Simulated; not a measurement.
# Sn2As4Zn2, a composed functional: a self-consistent calculation at fixed positions

Program: an electronic-structure code (development build), plane waves with its own PAW datasets. The cell is a known structure type with other elements put in, at an estimated volume, with no exact symmetry. It was generated, and needn't be a real material.

## Input

Lengths are in Å, energies in eV and positions fractional. Keys for the starting density, mixing and convergence are left out.

```yaml
crystal:
  lattice:
    - [-0.10235483, 5.84309069, 0.08909347]
    - [5.75735875, -0.10235483, -0.07606926]
    - [2.90357221, 2.78127544, -5.84787411]
  atoms:
    - { symbol: Sn, position: [0.516057, 0.497073, 0.010541] }
    - { symbol: Sn, position: [0.240772, 0.768324, 0.507904] }
    - { symbol: As, position: [0.358997, 0.351127, 0.769154] }
    - { symbol: As, position: [0.623389, 0.096376, 0.277299] }
    - { symbol: As, position: [0.886473, 0.893284, 0.751975] }
    - { symbol: As, position: [0.07924, 0.624736, 0.265228] }
    - { symbol: Zn, position: [0.990369, 0.996493, 0.014437] }
    - { symbol: Zn, position: [0.743033, 0.242188, 0.510499] }
kpoints:
  mp_grid: { grid: [4, 4, 3], shift: [0.5, 0.0, 0.0] }
magnetization:
  spin_polarized: false
scf:
  occupations: { method: cold, width: 0.0247 }
  lower_state_search: "off"
hamiltonian:
  pseudopotentials: { kind: paw }
  xc:
    exchange: { pbe: { weight: 1.0, kappa: 0.87, mu: 0.1233 } }
    correlation: lyp
basis:
  ecutwfc: 420
```

## Result

- Free energy: -37653.8281 eV per cell, -4706.7285 eV per atom (its zero depends on the PAW datasets)
- Energy extrapolated to zero smearing: -37653.8281 eV per cell
- Valence electrons: 112
- k-points at the start of the run: 24
- Spin: not polarised

Electrons near each atom are the smooth valence density's integral over a sphere (radii in Å: Sn 1.40, As 1.40, Zn 1.40). The spheres may overlap, only waves up to 11 Å⁻¹ are summed, and the values aren't ionic charges.

| Atom | Electrons |
|---|---|
| Sn 1 | 12.32 |
| Sn 2 | 12.47 |
| As 3 | 14.15 |
| As 4 | 14.31 |
| As 5 | 14.27 |
| As 6 | 14.14 |
| Zn 7 | 11.48 |
| Zn 8 | 11.42 |

Long-wave Fourier components of the smooth valence density, as its integral over the cell times exp(-iG·r), in electrons:

| h k l | d, Å | Re | Im |
|---|---|---|---|
| 0 0 1 | 5.851 | -1.81 | -0.29 |
| 1 0 0 | 5.287 | 3.12 | 2.23 |
| 0 1 1 | 5.216 | -0.10 | -0.47 |
| 1 0 1 | 5.163 | 2.88 | -0.25 |
| 0 1 0 | 5.112 | 4.89 | 0.16 |
| 1 -1 0 | 4.171 | 0.70 | -3.96 |
| 1 1 1 | 4.029 | 0.06 | 2.54 |
| 1 -1 -1 | 3.462 | 41.5 | -40.0 |
| 1 -1 1 | 3.334 | 38.3 | 40.5 |
| 1 1 0 | 3.322 | 29.6 | 42.3 |
| 1 1 2 | 3.314 | 32.3 | -47.0 |
| 1 0 -1 | 3.289 | -3.73 | 0.21 |
| 0 1 2 | 3.267 | 0.64 | -0.47 |
| 1 0 2 | 3.200 | -2.43 | -2.05 |

This state isn't known to be the ground state.
